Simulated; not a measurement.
# Ta2O9Sr4, PBE: a self-consistent calculation at fixed positions

Program: an electronic-structure code (development build), plane waves with its own PAW datasets. The cell is a known structure type with other elements put in, then strained and with its atoms displaced. It was generated, and needn't be a real material.

## Input

Lengths are in Å, energies in eV and positions fractional. Keys for the starting density, mixing and convergence are left out.

```yaml
crystal:
  lattice:
    - [2.860581, 5.013471, -0.004168]
    - [-2.920674, 5.048166, -0.001892]
    - [-0.002858, -0.004392, 7.230624]
  atoms:
    - { symbol: Ta, position: [0.332029, 0.333504, 0.171414] }
    - { symbol: Ta, position: [0.663826, 0.663887, 0.833231] }
    - { symbol: O, position: [0.159859, 0.681883, 0.324154] }
    - { symbol: O, position: [0.158303, 0.17555, 0.340194] }
    - { symbol: O, position: [0.665547, 0.169868, 0.346704] }
    - { symbol: O, position: [0.835248, 0.330653, 0.667297] }
    - { symbol: O, position: [0.325983, 0.829406, 0.668631] }
    - { symbol: O, position: [0.836978, 0.816811, 0.667957] }
    - { symbol: Sr, position: [0.000618, 0.992539, 0.499938] }
    - { symbol: Sr, position: [0.002265, 0.99913, 0.004601] }
    - { symbol: O, position: [0.503165, 0.49453, 0.002343] }
    - { symbol: O, position: [0.00611, 0.50475, 0.996676] }
    - { symbol: O, position: [0.500921, 0.001579, 0.996635] }
    - { symbol: Sr, position: [0.330702, 0.325765, 0.667535] }
    - { symbol: Sr, position: [0.666879, 0.677012, 0.329362] }
kpoints:
  mp_grid: { grid: [4, 4, 3], shift: [0.0, 0.5, 0.5] }
magnetization:
  spin_polarized: false
scf:
  occupations: { method: fermi_dirac }
  lower_state_search: "off"
hamiltonian:
  pseudopotentials: { kind: paw }
  xc: pbe
basis:
  ecutwfc: 420
```

## Result

- Free energy: -39164.1123 eV per cell, -2610.9408 eV per atom (its zero depends on the PAW datasets)
- Energy extrapolated to zero smearing: -39164.1123 eV per cell
- Valence electrons: 120
- k-points at the start of the run: 24
- Spin: not polarised

Electrons near each atom are the smooth valence density's integral over a sphere (radii in Å: Ta 1.40, O 0.95, Sr 1.40). The spheres may overlap, only waves up to 11 Å⁻¹ are summed, and the values aren't ionic charges.

| Atom | Electrons |
|---|---|
| Ta 1 | 11.42 |
| Ta 2 | 11.50 |
| O 3 | 5.73 |
| O 4 | 5.70 |
| O 5 | 5.72 |
| O 6 | 5.70 |
| O 7 | 5.72 |
| O 8 | 5.72 |
| Sr 9 | 9.39 |
| Sr 10 | 7.97 |
| O 11 | 5.73 |
| O 12 | 5.73 |
| O 13 | 5.72 |
| Sr 14 | 7.97 |
| Sr 15 | 7.96 |

Long-wave Fourier components of the smooth valence density, as its integral over the cell times exp(-iG·r), in electrons:

| h k l | d, Å | Re | Im |
|---|---|---|---|
| 0 0 1 | 7.231 | 2.07 | 0.01 |
| 0 1 0 | 5.039 | -2.09 | 0.61 |
| 1 1 0 | 5.030 | -2.43 | 0.41 |
| 1 0 0 | 4.987 | -1.30 | -0.34 |
| 0 1 1 | 4.134 | -20.6 | 0.05 |
| 0 1 -1 | 4.134 | 1.07 | 1.05 |
| 1 1 -1 | 4.132 | -20.7 | 0.32 |
| 1 1 1 | 4.127 | 2.94 | -0.43 |
| 1 0 -1 | 4.108 | 1.65 | -0.04 |
| 1 0 1 | 4.103 | -20.6 | -0.56 |
| 0 0 2 | 3.615 | -2.40 | 0.41 |
| 0 1 2 | 2.938 | 0.35 | -0.57 |
| 1 1 -2 | 2.938 | -0.96 | 1.04 |
| 0 1 -2 | 2.937 | 17.2 | -1.88 |

This state isn't known to be the ground state.
